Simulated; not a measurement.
# C2Cl6F6Si2, r2SCAN: a self-consistent calculation at fixed positions

Program: an electronic-structure code (development build), plane waves with its own PAW datasets. The cell is a crystal's, with a point defect. It was generated, and needn't be a real material. It carries a charge of -2 e.

## Input

Lengths are in Å, energies in eV and positions fractional. Keys for the starting density, mixing and convergence are left out.

```yaml
crystal:
  lattice:
    - [5.701599, 4.741662, -0.081666]
    - [5.977077, -5.083522, -0.16418]
    - [0.427706, -0.063374, -6.438521]
  atoms:
    - { symbol: C, position: [0.365037, 0.368827, 0.222272] }
    - { symbol: C, position: [0.635235, 0.632431, 0.765058] }
    - { symbol: Cl, position: [0.327005, 0.94649, 0.181012] }
    - { symbol: F, position: [0.046786, 0.725586, 0.786679] }
    - { symbol: Cl, position: [0.689078, 0.067164, 0.806691] }
    - { symbol: Cl, position: [0.951835, 0.278021, 0.187712] }
    - { symbol: F, position: [0.361079, 0.371557, 0.023734] }
    - { symbol: F, position: [0.627411, 0.626544, 0.965986] }
    - { symbol: Cl, position: [0.173299, 0.177478, 0.652794] }
    - { symbol: Cl, position: [0.814134, 0.827548, 0.36911] }
    - { symbol: Si, position: [0.204117, 0.184716, 0.302449] }
    - { symbol: Si, position: [0.814284, 0.808239, 0.689706] }
    - { symbol: F, position: [0.508743, 0.29387, 0.328395] }
    - { symbol: Cl, position: [0.693977, 0.484006, 0.653304] }
    - { symbol: F, position: [0.487613, 0.709174, 0.684879] }
    - { symbol: F, position: [0.289699, 0.523801, 0.308314] }
kpoints:
  mp_grid: { grid: [3, 3, 3], shift: [0.5, 0.0, 0.5] }
magnetization:
  spin_polarized: false
scf:
  occupations: { method: methfessel_paxton, width: 0.0228 }
  lower_state_search: "off"
hamiltonian:
  pseudopotentials: { kind: paw }
  xc: r2scan
total_charge: -2
basis:
  ecutwfc: 500
```

## Result

- Free energy: -13134.2209 eV per cell, -820.8888 eV per atom (its zero depends on the PAW datasets)
- Energy extrapolated to zero smearing: -13134.2209 eV per cell
- Valence electrons: 102
- k-points at the start of the run: 14
- Spin: not polarised

Electrons near each atom are the smooth valence density's integral over a sphere (radii in Å: C 1.06, Cl 1.28, F 0.96, Si 1.40). The spheres may overlap, only waves up to 11 Å⁻¹ are summed, and the values aren't ionic charges.

| Atom | Electrons |
|---|---|
| C 1 | 5.72 |
| C 2 | 6.37 |
| Cl 3 | 6.31 |
| F 4 | 6.70 |
| Cl 5 | 6.27 |
| Cl 6 | 6.35 |
| F 7 | 6.94 |
| F 8 | 6.96 |
| Cl 9 | 6.26 |
| Cl 10 | 6.34 |
| Si 11 | 3.98 |
| Si 12 | 3.94 |
| F 13 | 6.90 |
| Cl 14 | 7.09 |
| F 15 | 7.01 |
| F 16 | 6.83 |

Long-wave Fourier components of the smooth valence density, as the integral over the cell of the density times exp(-iG·r), in electrons:

| h k l | d, Å | Re | Im |
|---|---|---|---|
| 0 1 0 | 7.713 | -12.6 | 0.41 |
| 1 0 0 | 7.299 | -16.0 | -0.93 |
| 0 0 1 | 6.428 | 1.24 | 1.33 |
| 1 1 0 | 5.812 | -2.48 | 1.56 |
| 0 1 1 | 5.115 | -22.7 | 0.09 |
| 1 0 1 | 4.930 | -21.1 | -0.17 |
| 1 -1 0 | 4.906 | 25.4 | 0.91 |
| 0 1 -1 | 4.778 | 16.7 | -2.07 |
| 1 0 -1 | 4.724 | 13.8 | -3.46 |
| 1 1 1 | 4.509 | 11.4 | 0.01 |
| 1 1 -1 | 4.136 | -10.6 | -1.66 |
| 1 -1 -1 | 3.929 | -2.93 | 0.59 |
| 1 -1 1 | 3.872 | 1.52 | 1.43 |
| 0 2 0 | 3.857 | -12.3 | -1.69 |

This state isn't known to be the ground state.
